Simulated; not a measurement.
# TlS2CrSe, a composed functional: a self-consistent calculation at fixed positions

Program: an electronic-structure code (development build), plane waves with its own PAW datasets. The cell is a crystal's, with a point defect. It was generated, and needn't be a real material.

## Input

Lengths are in Å, energies in eV and positions fractional. Keys for the starting density, mixing and convergence are left out.

```yaml
crystal:
  lattice:
    - [3.769507, -0.000817, -0.004858]
    - [-1.885461, 3.25131, -0.006484]
    - [-1.895022, 1.062786, 7.813047]
  atoms:
    - { symbol: Tl, position: [0.163392, 0.809594, 0.518061] }
    - { symbol: S, position: [0.343541, 0.583182, 0.156047] }
    - { symbol: Cr, position: [0.988024, 0.987826, 0.998671] }
    - { symbol: S, position: [0.614564, 0.390335, 0.822407] }
    - { symbol: Se, position: [0.804581, 0.342935, 0.248551] }
kpoints:
  mp_grid: { grid: [4, 4, 1], shift: [0, 0, 0] }
magnetization:
  spin_polarized: false
scf:
  occupations: { method: methfessel_paxton, width: 0.015 }
hamiltonian:
  pseudopotentials: { kind: paw }
  xc: { exchange: pbesol, correlation: pbesol, exx: { coeff: 0.207 } }
basis:
  ecutwfc: 420
```

## Result

The hybrid ran on the mesh above. Its free energy and density were then corrected to a 6×6×3 mesh, by adding the change that a PBEsol run showed between the two meshes.

- Free energy: -21896.4560 eV per cell, -4379.2912 eV per atom (its zero depends on the PAW datasets)
- Valence electrons: 55
- k-points at the start of the run: 10
- Spin: not polarised

Electrons near each atom are the smooth valence density's integral over a sphere (radii in Å: Tl 1.40, S 1.32, Cr 1.40, Se 1.40). The spheres may overlap, only waves up to 11 Å⁻¹ are summed, and the values aren't ionic charges.

| Atom | Electrons |
|---|---|
| Tl 1 | 11.21 |
| S 2 | 5.94 |
| Cr 3 | 13.22 |
| S 4 | 5.23 |
| Se 5 | 15.62 |

Long-wave Fourier components of the smooth valence density, as its integral over the cell times exp(-iG·r), in electrons:

| h k l | d, Å | Re | Im |
|---|---|---|---|
| 0 0 1 | 7.814 | 6.92 | -13.0 |
| 0 0 2 | 3.907 | 3.07 | -2.42 |
| 1 -1 -1 | 3.230 | 11.5 | -4.68 |
| 1 0 0 | 3.227 | 13.6 | 4.54 |
| 0 1 0 | 3.222 | 1.41 | -2.20 |
| 1 0 -1 | 3.145 | -3.48 | 10.4 |
| 1 -1 0 | 3.143 | -4.99 | -8.49 |
| 0 1 1 | 3.128 | -2.71 | 0.56 |
| 0 1 -1 | 2.849 | 11.6 | -11.6 |
| 1 -1 -2 | 2.849 | 12.2 | -3.37 |
| 1 0 1 | 2.843 | 11.6 | 2.26 |
| 1 0 -2 | 2.683 | 13.4 | -13.3 |
| 1 -1 1 | 2.678 | 14.1 | 14.6 |
| 0 1 2 | 2.665 | 20.8 | 14.9 |

This state isn't known to be the ground state.
